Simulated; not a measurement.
# CuS, LDA: a self-consistent calculation at fixed positions

Program: an electronic-structure code (development build), plane waves with its own PAW datasets. The system is an isolated atom, molecule or cluster in a periodic box.

## Input

Lengths are in Å, energies in eV and positions fractional. Keys for the starting density, mixing and convergence are left out.

```yaml
crystal:
  lattice:
    - [11.012303, 0.0, 0.0]
    - [0.0, 11.990241, 0.0]
    - [0.0, 0.0, 13.762659]
  atoms:
    - { symbol: Cu, position: [0.313738, 0.376263, 0.48663] }
    - { symbol: S, position: [0.290159, 0.45346, 0.283267] }
kpoints:
  mp_grid: { grid: [1, 1, 1], shift: [0.0, 0.0, 0.0] }
magnetization:
  spin_polarized: false
scf:
  occupations: { method: fermi_dirac, width: 0.0641 }
  lower_state_search: "off"
hamiltonian:
  pseudopotentials: { kind: paw }
  xc: lda
basis:
  ecutwfc: 420
```

## Result

- Free energy: -7418.3877 eV per cell, -3709.1939 eV per atom (its zero depends on the PAW datasets)
- Energy extrapolated to zero smearing: -7418.3156 eV per cell
- Valence electrons: 25
- k-points at the start of the run: 1
- Spin: not polarised

Electrons near each atom are the smooth valence density's integral over a sphere (radii in Å: Cu 1.40, S 1.32). The spheres may overlap, only waves up to 11 Å⁻¹ are summed, and the values aren't ionic charges.

| Atom | Electrons |
|---|---|
| Cu 1 | 17.83 |
| S 2 | 4.77 |

Long-wave Fourier components of the smooth valence density, as its integral over the cell times exp(-iG·r), in electrons:

| h k l | d, Å | Re | Im |
|---|---|---|---|
| 0 0 1 | 13.763 | -19.7 | -7.48 |
| 0 1 0 | 11.990 | -18.8 | -14.6 |
| 1 0 0 | 11.012 | -8.59 | -22.5 |
| 0 1 1 | 9.040 | 11.3 | 19.4 |
| 0 1 -1 | 9.040 | 16.8 | 6.59 |
| 1 0 1 | 8.598 | 0.58 | 19.7 |
| 1 0 -1 | 8.598 | 14.0 | 15.7 |
| 1 1 0 | 8.111 | -6.83 | 22.2 |
| 1 -1 0 | 8.111 | 19.4 | 11.6 |
| 1 1 1 | 6.987 | 13.1 | -16.8 |
| 1 1 -1 | 6.987 | -0.02 | -18.3 |
| 1 -1 1 | 6.987 | -11.9 | -11.9 |
| 1 -1 -1 | 6.987 | -21.9 | -3.66 |
| 0 0 2 | 6.881 | 12.7 | 5.29 |

This state isn't known to be the ground state.
